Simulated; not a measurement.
# H2Bi4, r2SCAN with spin-orbit coupling: a self-consistent calculation at fixed positions

Program: an electronic-structure code (development build), plane waves with its own PAW datasets. The cell is a known structure type with other elements put in, then strained and with its atoms displaced. It was generated, and needn't be a real material.

## Input

Lengths are in Å, energies in eV and positions fractional. Keys for the starting density, mixing and convergence are left out.

```yaml
crystal:
  lattice:
    - [-3.069215, 3.026921, 2.657197]
    - [3.04968, -3.027373, 2.634889]
    - [3.104667, 3.062825, -2.657726]
  atoms:
    - { symbol: H, position: [0.299905, 0.258905, 0.066267] }
    - { symbol: H, position: [0.78909, 0.769571, 0.024721] }
    - { symbol: Bi, position: [0.674561, 0.16803, 0.808377] }
    - { symbol: Bi, position: [0.099537, 0.280521, 0.458947] }
    - { symbol: Bi, position: [0.29246, 0.815291, 0.186163] }
    - { symbol: Bi, position: [0.904468, 0.721871, 0.482283] }
kpoints:
  mp_grid: { grid: [5, 5, 4], shift: [0.0, 0.5, 0.5] }
magnetization:
  noncollinear: true
  spin_orbit: true
scf:
  occupations: { method: fermi_dirac, width: 0.0378 }
hamiltonian:
  pseudopotentials: { kind: paw_fr }
  xc: r2scan
basis:
  ecutwfc: 500
```

## Result

- Free energy: -49532.2032 eV per cell, -8255.3672 eV per atom (its zero depends on the PAW datasets)
- Energy extrapolated to zero smearing: -49532.1989 eV per cell
- Valence electrons: 62
- k-points at the start of the run: 50
- Spin: spinor wavefunctions, with every site's spin moment under 0.01 μB

Electrons near each atom are the smooth valence density's integral over a sphere (radii in Å: H 0.66, Bi 1.40). The spheres may overlap, only waves up to 11 Å⁻¹ are summed, and the values aren't ionic charges.

| Atom | Electrons |
|---|---|
| H 1 | 0.58 |
| H 2 | 0.61 |
| Bi 3 | 13.11 |
| Bi 4 | 13.18 |
| Bi 5 | 13.16 |
| Bi 6 | 13.23 |

Long-wave Fourier components of the smooth valence density, as its integral over the cell times exp(-iG·r), in electrons:

| h k l | d, Å | Re | Im |
|---|---|---|---|
| 0 0 1 | 4.354 | -11.4 | -4.25 |
| 1 -1 0 | 4.304 | -10.7 | -1.45 |
| 1 0 -1 | 4.027 | -0.50 | 4.39 |
| 0 1 0 | 3.998 | 5.38 | 0.49 |
| 0 1 -1 | 3.995 | -8.08 | -1.43 |
| 1 0 0 | 3.994 | 9.21 | -0.94 |
| 1 -1 -1 | 3.077 | -10.9 | 1.45 |
| 1 -1 1 | 3.045 | -11.6 | -2.11 |
| 1 1 -1 | 2.646 | 21.6 | -0.24 |
| 1 0 -2 | 2.453 | 19.7 | -2.49 |
| 0 1 1 | 2.440 | 13.3 | 1.13 |
| 0 1 -2 | 2.438 | -14.8 | 1.41 |
| 2 -1 -1 | 2.435 | -20.2 | 0.89 |
| 1 0 1 | 2.431 | -22.5 | -3.16 |

This state isn't known to be the ground state.
